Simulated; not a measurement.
# O4CaGeLi2, r2SCAN: a self-consistent calculation at fixed positions

Program: an electronic-structure code (development build), plane waves with its own PAW datasets. The cell is strained, with displaced atoms. It was generated, and needn't be a real material.

## Input

Lengths are in Å, energies in eV and positions fractional. Keys for the starting density, mixing and convergence are left out.

```yaml
crystal:
  lattice:
    - [-2.484566, 2.482234, 3.173925]
    - [2.479648, -2.48178, 3.169737]
    - [2.481775, 2.478988, -3.173571]
  atoms:
    - { symbol: O, position: [0.340416, 0.350752, 0.406075] }
    - { symbol: O, position: [0.636238, 0.039123, 0.976533] }
    - { symbol: O, position: [0.947664, 0.942799, 0.612674] }
    - { symbol: O, position: [0.044321, 0.640449, 0.994843] }
    - { symbol: Ca, position: [0.493004, 0.487677, 0.000878] }
    - { symbol: Ge, position: [0.997179, 0.989808, 0.003466] }
    - { symbol: Li, position: [0.763558, 0.259678, 0.518882] }
    - { symbol: Li, position: [0.261102, 0.760148, 0.51351] }
kpoints:
  mp_grid: { grid: [5, 5, 5], shift: [0.0, 0.5, 0.0] }
magnetization:
  spin_polarized: false
scf:
  occupations: { method: cold, width: 0.1133 }
  lower_state_search: "off"
hamiltonian:
  pseudopotentials: { kind: paw }
  xc: r2scan
basis:
  ecutwfc: 500
```

## Result

- Free energy: -8817.6491 eV per cell, -1102.2061 eV per atom (its zero depends on the PAW datasets)
- Energy extrapolated to zero smearing: -8817.6491 eV per cell
- Valence electrons: 54
- k-points at the start of the run: 63
- Spin: not polarised

Electrons near each atom are the smooth valence density's integral over a sphere (radii in Å: O 0.95, Ca 1.40, Ge 1.40, Li 1.40). The spheres may overlap, only waves up to 11 Å⁻¹ are summed, and the values aren't ionic charges.

| Atom | Electrons |
|---|---|
| O 1 | 5.88 |
| O 2 | 5.90 |
| O 3 | 5.93 |
| O 4 | 5.92 |
| Ca 5 | 8.65 |
| Ge 6 | 16.10 |
| Li 7 | 4.05 |
| Li 8 | 4.43 |

Long-wave Fourier components of the smooth valence density, as the integral over the cell of the density times exp(-iG·r), in electrons:

| h k l | d, Å | Re | Im |
|---|---|---|---|
| 1 0 -1 | 3.911 | 8.25 | 0.51 |
| 1 0 0 | 3.908 | 7.69 | -0.33 |
| 0 1 -1 | 3.908 | 7.86 | -0.33 |
| 0 1 0 | 3.905 | 7.47 | 0.56 |
| 1 -1 0 | 3.510 | 14.3 | -0.42 |
| 0 0 1 | 3.506 | 14.5 | 1.54 |
| 1 1 -1 | 3.172 | 6.52 | 1.50 |
| 1 -1 -1 | 2.481 | 3.89 | 0.04 |
| 1 -1 1 | 2.481 | 3.78 | -1.50 |
| 2 0 -1 | 2.355 | 16.8 | -12.5 |
| 1 1 -2 | 2.353 | 14.8 | 15.0 |
| 0 2 -1 | 2.352 | 16.5 | -11.4 |
| 1 1 0 | 2.351 | 14.3 | 13.5 |
| 2 -1 -1 | 2.096 | 1.62 | -5.68 |

This state isn't known to be the ground state.
